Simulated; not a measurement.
# NiTi, PBE: a self-consistent calculation at fixed positions

Program: an electronic-structure code (development build), plane waves with its own PAW datasets. The cell is a known structure type with other elements put in, at an estimated volume. It was generated, and needn't be a real material.

## Input

Lengths are in Å, energies in eV and positions fractional. Keys for the starting density, mixing and convergence are left out.

```yaml
crystal:
  lattice:
    - [2.94496, 0.0, 0.0]
    - [0.0, 2.94496, 0.0]
    - [0.0, 0.0, 2.94496]
  atoms:
    - { symbol: Ni, position: [0.0, 0.0, 0.0] }
    - { symbol: Ti, position: [0.5, 0.5, 0.5] }
kpoints:
  mp_grid: { grid: [6, 6, 6], shift: [0.0, 0.0, 0.0] }
magnetization:
  spin_polarized: false
scf:
  occupations: { method: fermi_dirac }
  lower_state_search: "off"
hamiltonian:
  pseudopotentials: { kind: paw }
  xc: pbe
basis:
  ecutwfc: 420
```

## Result

- Free energy: -8340.0782 eV per cell, -4170.0391 eV per atom (its zero depends on the PAW datasets)
- Energy extrapolated to zero smearing: -8340.0225 eV per cell
- Valence electrons: 30
- k-points at the start of the run: 20
- Spin: not polarised

Electrons near each atom are the smooth valence density's integral over a sphere (radii in Å: Ni 1.38, Ti 1.40). The spheres may overlap, only waves up to 11 Å⁻¹ are summed, and the values aren't ionic charges.

| Atom | Electrons |
|---|---|
| Ni 1 | 17.99 |
| Ti 2 | 11.34 |

Long-wave Fourier components of the smooth valence density, as its integral over the cell times exp(-iG·r), in electrons:

| h k l | d, Å | Re | Im |
|---|---|---|---|
| 0 0 1 | 2.945 | 6.32 | 0.00 |
| 0 1 0 | 2.945 | 6.32 | 0.00 |
| 1 0 0 | 2.945 | 6.32 | 0.00 |
| 0 1 1 | 2.082 | 15.8 | 0.00 |
| 0 1 -1 | 2.082 | 15.8 | 0.00 |
| 1 0 1 | 2.082 | 15.8 | 0.00 |
| 1 0 -1 | 2.082 | 15.8 | 0.00 |
| 1 1 0 | 2.082 | 15.8 | 0.00 |
| 1 -1 0 | 2.082 | 15.8 | 0.00 |
| 1 1 1 | 1.700 | 5.11 | 0.00 |
| 1 1 -1 | 1.700 | 5.11 | 0.00 |
| 1 -1 1 | 1.700 | 5.11 | 0.00 |
| 1 -1 -1 | 1.700 | 5.11 | 0.00 |
| 0 0 2 | 1.472 | 10.5 | 0.00 |

This state isn't known to be the ground state.
